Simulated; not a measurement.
# Bi2Pd4F8Li2, r2SCAN: a self-consistent calculation at fixed positions

Program: an electronic-structure code (development build), plane waves with its own PAW datasets. The cell is a known structure type with other elements put in, at an estimated volume. It was generated, and needn't be a real material.

## Input

Lengths are in Å, energies in eV and positions fractional. Keys for the starting density, mixing and convergence are left out.

```yaml
crystal:
  lattice:
    - [7.221301, 0.0, 0.0]
    - [0.0, 7.221301, 0.0]
    - [0.0, 0.0, 4.551335]
  atoms:
    - { symbol: Bi, position: [0.25, 0.25, 0.4956] }
    - { symbol: Bi, position: [0.75, 0.75, 0.5044] }
    - { symbol: Pd, position: [0.0, 0.0, 0.0] }
    - { symbol: Pd, position: [0.5, 0.0, 0.0] }
    - { symbol: Pd, position: [0.5, 0.5, 0.0] }
    - { symbol: Pd, position: [0.0, 0.5, 0.0] }
    - { symbol: F, position: [0.25, 0.9778, 0.235] }
    - { symbol: F, position: [0.5222, 0.25, 0.235] }
    - { symbol: F, position: [0.25, 0.5222, 0.235] }
    - { symbol: F, position: [0.9778, 0.25, 0.235] }
    - { symbol: F, position: [0.75, 0.0222, 0.765] }
    - { symbol: F, position: [0.0222, 0.75, 0.765] }
    - { symbol: F, position: [0.75, 0.4778, 0.765] }
    - { symbol: F, position: [0.4778, 0.75, 0.765] }
    - { symbol: Li, position: [0.75, 0.25, 0.5] }
    - { symbol: Li, position: [0.25, 0.75, 0.5] }
kpoints:
  mp_grid: { grid: [3, 3, 4], shift: [0.5, 0.5, 0.5] }
magnetization:
  spin_polarized: false
scf:
  occupations: { method: fermi_dirac }
  lower_state_search: "off"
hamiltonian:
  pseudopotentials: { kind: paw }
  xc: r2scan
basis:
  ecutwfc: 500
```

## Result

- Free energy: -59648.5459 eV per cell, -3728.0341 eV per atom (its zero depends on the PAW datasets)
- Energy extrapolated to zero smearing: -59648.3906 eV per cell
- Valence electrons: 164
- k-points at the start of the run: 6
- Spin: not polarised

Electrons near each atom are the smooth valence density's integral over a sphere (radii in Å: Bi 1.40, Pd 1.40, F 0.96, Li 1.40). The spheres may overlap, only waves up to 11 Å⁻¹ are summed, and the values aren't ionic charges.

| Atom | Electrons |
|---|---|
| Bi 1 | 12.64 |
| Bi 2 | 12.64 |
| Pd 3 | 17.33 |
| Pd 4 | 17.33 |
| Pd 5 | 17.33 |
| Pd 6 | 17.33 |
| F 7 | 6.76 |
| F 8 | 6.76 |
| F 9 | 6.76 |
| F 10 | 6.76 |
| F 11 | 6.76 |
| F 12 | 6.76 |
| F 13 | 6.76 |
| F 14 | 6.76 |
| Li 15 | 3.00 |
| Li 16 | 3.00 |

Long-wave Fourier components of the smooth valence density, as its integral over the cell times exp(-iG·r), in electrons:

| h k l | d, Å | Re | Im |
|---|---|---|---|
| 1 1 0 | 5.106 | -11.2 | 0.00 |
| 1 -1 0 | 5.106 | 11.2 | 0.00 |
| 0 0 1 | 4.551 | 37.5 | 0.00 |
| 0 1 1 | 3.850 | -20.9 | 0.00 |
| 0 1 -1 | 3.850 | 20.9 | 0.00 |
| 1 0 1 | 3.850 | -20.9 | 0.00 |
| 1 0 -1 | 3.850 | 20.9 | 0.00 |
| 0 2 0 | 3.611 | 29.6 | 0.00 |
| 2 0 0 | 3.611 | 29.6 | 0.00 |
| 1 1 1 | 3.398 | 14.3 | 0.00 |
| 1 1 -1 | 3.398 | 14.3 | 0.00 |
| 1 -1 1 | 3.398 | -14.3 | 0.00 |
| 1 -1 -1 | 3.398 | -14.3 | 0.00 |
| 0 2 1 | 2.829 | 62.8 | 0.00 |

This state isn't known to be the ground state.
